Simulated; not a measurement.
# CdN3O6Rb, a composed functional: a self-consistent calculation at fixed positions

Program: an electronic-structure code (development build), plane waves with its own PAW datasets. The cell matches entry 1531097 of the Crystallography Open Database, at 0.961 times its volume per atom. It carries a charge of +2 e.

## Input

Lengths are in Å, energies in eV and positions fractional. Keys for the starting density, mixing and convergence are left out.

```yaml
crystal:
  lattice:
    - [3.76424136, 2.1732832, 3.03793867]
    - [-3.76424136, 2.1732832, 3.03793867]
    - [0.0, -4.34657626, 3.03793867]
  atoms:
    - { symbol: Cd, position: [0.0123, 0.0122, 0.0123] }
    - { symbol: "N", position: [0.0294, 0.0757, 0.4633] }
    - { symbol: "N", position: [0.4633, 0.0294, 0.0757] }
    - { symbol: "N", position: [0.0757, 0.4633, 0.0294] }
    - { symbol: O, position: [0.8367, 0.0636, 0.5892] }
    - { symbol: O, position: [0.5892, 0.8367, 0.0636] }
    - { symbol: O, position: [0.0636, 0.5892, 0.8367] }
    - { symbol: O, position: [0.2325, 0.0682, 0.577] }
    - { symbol: O, position: [0.577, 0.2325, 0.0682] }
    - { symbol: O, position: [0.0682, 0.577, 0.2325] }
    - { symbol: Rb, position: [0.5476, 0.5475, 0.5476] }
kpoints:
  mp_grid: { grid: [4, 4, 4], shift: [0.5, 0.5, 0.5] }
magnetization:
  spin_polarized: false
scf:
  occupations: { method: fermi_dirac }
  lower_state_search: "off"
hamiltonian:
  pseudopotentials: { kind: paw }
  xc: { exchange: { b88: 0.27, slater: 0.73 }, correlation: lda }
total_charge: 2
basis:
  ecutwfc: 420
```

## Result

- Free energy: -15888.0103 eV per cell, -1444.3646 eV per atom (its zero depends on the PAW datasets)
- Energy extrapolated to zero smearing: -15887.9431 eV per cell
- Valence electrons: 78
- k-points at the start of the run: 32
- Spin: not polarised

Electrons near each atom are the smooth valence density's integral over a sphere (radii in Å: Cd 1.40, N 1.02, O 0.95, Rb 1.40). The spheres may overlap, only waves up to 11 Å⁻¹ are summed, and the values aren't ionic charges.

| Atom | Electrons |
|---|---|
| Cd 1 | 18.46 |
| N 2 | 6.06 |
| N 3 | 6.06 |
| N 4 | 6.06 |
| O 5 | 5.89 |
| O 6 | 5.89 |
| O 7 | 5.89 |
| O 8 | 5.86 |
| O 9 | 5.86 |
| O 10 | 5.86 |
| Rb 11 | 7.40 |

Long-wave Fourier components of the smooth valence density, as the integral over the cell of the density times exp(-iG·r), in electrons:

| h k l | d, Å | Re | Im |
|---|---|---|---|
| 0 0 1 | 5.303 | 18.2 | -2.68 |
| 0 1 0 | 5.303 | 18.2 | -2.68 |
| 1 0 0 | 5.303 | 18.2 | -2.68 |
| 0 1 -1 | 3.764 | 8.95 | 2.33 |
| 1 0 -1 | 3.764 | 8.95 | -2.31 |
| 1 -1 0 | 3.764 | 8.95 | 2.30 |
| 0 1 1 | 3.735 | 9.28 | 1.49 |
| 1 0 1 | 3.735 | 9.27 | 1.48 |
| 1 1 0 | 3.735 | 9.28 | 1.49 |
| 1 -1 1 | 3.070 | -5.40 | 4.16 |
| 1 -1 -1 | 3.070 | -5.40 | -4.17 |
| 1 1 -1 | 3.070 | -5.40 | 4.17 |
| 1 1 1 | 3.038 | -1.42 | 12.0 |
| 0 0 2 | 2.651 | 25.1 | -15.8 |

This state isn't known to be the ground state.
